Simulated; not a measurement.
# Cr2Mn2F10, r2SCAN: a self-consistent calculation at fixed positions

Program: an electronic-structure code (development build), plane waves with its own PAW datasets. The cell is strained, with displaced atoms. It was generated, and needn't be a real material.

## Input

Lengths are in Å, energies in eV and positions fractional. Keys for the starting density, mixing and convergence are left out.

```yaml
crystal:
  lattice:
    - [4.525487, 3.312096, -0.120764]
    - [4.544549, -3.338929, -0.024709]
    - [3.359105, 0.092139, -6.837696]
  atoms:
    - { symbol: Cr, position: [0.010091, 0.986368, 0.008897] }
    - { symbol: Cr, position: [0.001927, 0.996762, 0.503797] }
    - { symbol: Mn, position: [0.497136, 0.498298, 0.745335] }
    - { symbol: Mn, position: [0.480072, 0.511328, 0.250136] }
    - { symbol: F, position: [0.910819, 0.066416, 0.748995] }
    - { symbol: F, position: [0.08014, 0.914715, 0.249562] }
    - { symbol: F, position: [0.711566, 0.319951, 0.030525] }
    - { symbol: F, position: [0.68692, 0.289594, 0.468791] }
    - { symbol: F, position: [0.292819, 0.686158, 0.955599] }
    - { symbol: F, position: [0.332111, 0.710897, 0.544843] }
    - { symbol: F, position: [0.285475, 0.209662, 0.870852] }
    - { symbol: F, position: [0.796532, 0.736093, 0.621549] }
    - { symbol: F, position: [0.724381, 0.784651, 0.130378] }
    - { symbol: F, position: [0.197197, 0.272938, 0.38575] }
kpoints:
  mp_grid: { grid: [4, 4, 3], shift: [0.0, 0.5, 0.0] }
magnetization:
  spin_polarized: false
scf:
  occupations: { method: fermi_dirac, width: 0.0174 }
  lower_state_search: "off"
hamiltonian:
  pseudopotentials: { kind: paw }
  xc: r2scan
basis:
  ecutwfc: 500
```

## Result

- Free energy: -22667.6218 eV per cell, -1619.1158 eV per atom (its zero depends on the PAW datasets)
- Energy extrapolated to zero smearing: -22667.6036 eV per cell
- Valence electrons: 128
- k-points at the start of the run: 24
- Spin: not polarised

Electrons near each atom are the smooth valence density's integral over a sphere (radii in Å: Cr 1.40, Mn 1.40, F 0.96). The spheres may overlap, only waves up to 11 Å⁻¹ are summed, and the values aren't ionic charges.

| Atom | Electrons |
|---|---|
| Cr 1 | 13.45 |
| Cr 2 | 13.74 |
| Mn 3 | 14.12 |
| Mn 4 | 13.84 |
| F 5 | 6.73 |
| F 6 | 6.75 |
| F 7 | 6.68 |
| F 8 | 6.69 |
| F 9 | 6.72 |
| F 10 | 6.72 |
| F 11 | 6.70 |
| F 12 | 6.71 |
| F 13 | 6.69 |
| F 14 | 6.71 |

Long-wave Fourier components of the smooth valence density, as its integral over the cell times exp(-iG·r), in electrons:

| h k l | d, Å | Re | Im |
|---|---|---|---|
| 0 0 1 | 6.781 | -1.13 | 0.94 |
| 0 1 0 | 5.180 | 2.38 | 2.83 |
| 1 0 0 | 5.087 | 1.57 | -1.74 |
| 1 0 1 | 4.854 | -3.21 | -2.29 |
| 0 1 1 | 4.784 | 3.10 | 1.11 |
| 1 1 1 | 4.481 | -1.29 | 0.94 |
| 1 1 0 | 4.038 | 56.6 | 1.51 |
| 0 1 -1 | 3.668 | -0.23 | 0.87 |
| 1 0 -1 | 3.573 | -0.70 | 0.75 |
| 1 1 2 | 3.497 | 7.04 | -4.93 |
| 0 0 2 | 3.390 | 7.03 | -2.35 |
| 1 0 2 | 3.338 | 46.9 | 0.33 |
| 1 -1 0 | 3.324 | 50.0 | 0.67 |
| 0 1 2 | 3.268 | 46.3 | -2.84 |

This state isn't known to be the ground state.
